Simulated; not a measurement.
# S4Zn8, a composed functional: a self-consistent calculation at fixed positions

Program: an electronic-structure code (development build), plane waves with its own PAW datasets. The cell is a known structure type with other elements put in, at an estimated volume. It was generated, and needn't be a real material.

## Input

Lengths are in Å, energies in eV and positions fractional. Keys for the starting density, mixing and convergence are left out.

```yaml
crystal:
  lattice:
    - [2.684041, 4.648894, 0.0]
    - [-2.684041, 4.648894, 0.0]
    - [0.0, 0.0, 8.839094]
  atoms:
    - { symbol: S, position: [0.33333, 0.33334, 0.06681] }
    - { symbol: S, position: [0.66667, 0.66666, 0.56681] }
    - { symbol: S, position: [0.33333, 0.33334, 0.43319] }
    - { symbol: S, position: [0.66667, 0.66666, 0.93319] }
    - { symbol: Zn, position: [0.0, 0.0, 0.0] }
    - { symbol: Zn, position: [0.0, 0.0, 0.5] }
    - { symbol: Zn, position: [0.33977, 0.83011, 0.25] }
    - { symbol: Zn, position: [0.16988, 0.16989, 0.75] }
    - { symbol: Zn, position: [0.83012, 0.33976, 0.25] }
    - { symbol: Zn, position: [0.66023, 0.16989, 0.75] }
    - { symbol: Zn, position: [0.83012, 0.83011, 0.25] }
    - { symbol: Zn, position: [0.16988, 0.66024, 0.75] }
kpoints:
  mp_grid: { grid: [4, 4, 2], shift: [0.0, 0.0, 0.5] }
magnetization:
  spin_polarized: false
scf:
  occupations: { method: cold, width: 0.1513 }
  lower_state_search: "off"
hamiltonian:
  pseudopotentials: { kind: paw }
  xc: { exchange: rpw86, correlation: pbe }
basis:
  ecutwfc: 420
```

## Result

- Free energy: -30448.7971 eV per cell, -2537.3998 eV per atom (its zero depends on the PAW datasets)
- Energy extrapolated to zero smearing: -30448.7991 eV per cell
- Valence electrons: 120
- k-points at the start of the run: 4
- Spin: not polarised

Electrons near each atom are the smooth valence density's integral over a sphere (radii in Å: S 1.32, Zn 1.40). The spheres may overlap, only waves up to 11 Å⁻¹ are summed, and the values aren't ionic charges.

| Atom | Electrons |
|---|---|
| S 1 | 5.06 |
| S 2 | 5.06 |
| S 3 | 5.06 |
| S 4 | 5.06 |
| Zn 5 | 11.04 |
| Zn 6 | 11.04 |
| Zn 7 | 11.10 |
| Zn 8 | 11.10 |
| Zn 9 | 11.10 |
| Zn 10 | 11.10 |
| Zn 11 | 11.10 |
| Zn 12 | 11.10 |

Long-wave Fourier components of the smooth valence density, as its integral over the cell times exp(-iG·r), in electrons:

| h k l | d, Å | Re | Im |
|---|---|---|---|
| 1 1 0 | 4.649 | 20.2 | 0.00 |
| 0 1 0 | 4.649 | 20.2 | 0.00 |
| 1 0 0 | 4.649 | 20.2 | 0.00 |
| 0 0 2 | 4.420 | -28.6 | 0.00 |
| 1 1 1 | 4.114 | -12.0 | 0.00 |
| 1 1 -1 | 4.114 | 12.0 | 0.00 |
| 0 1 1 | 4.114 | 12.0 | 0.00 |
| 0 1 -1 | 4.114 | -12.0 | 0.00 |
| 1 0 1 | 4.114 | 12.0 | 0.00 |
| 1 0 -1 | 4.114 | -12.0 | 0.00 |
| 0 1 2 | 3.203 | 5.98 | 0.00 |
| 0 1 -2 | 3.203 | 5.98 | 0.00 |
| 1 1 2 | 3.203 | 5.98 | 0.00 |
| 1 1 -2 | 3.203 | 5.98 | 0.00 |

This state isn't known to be the ground state.
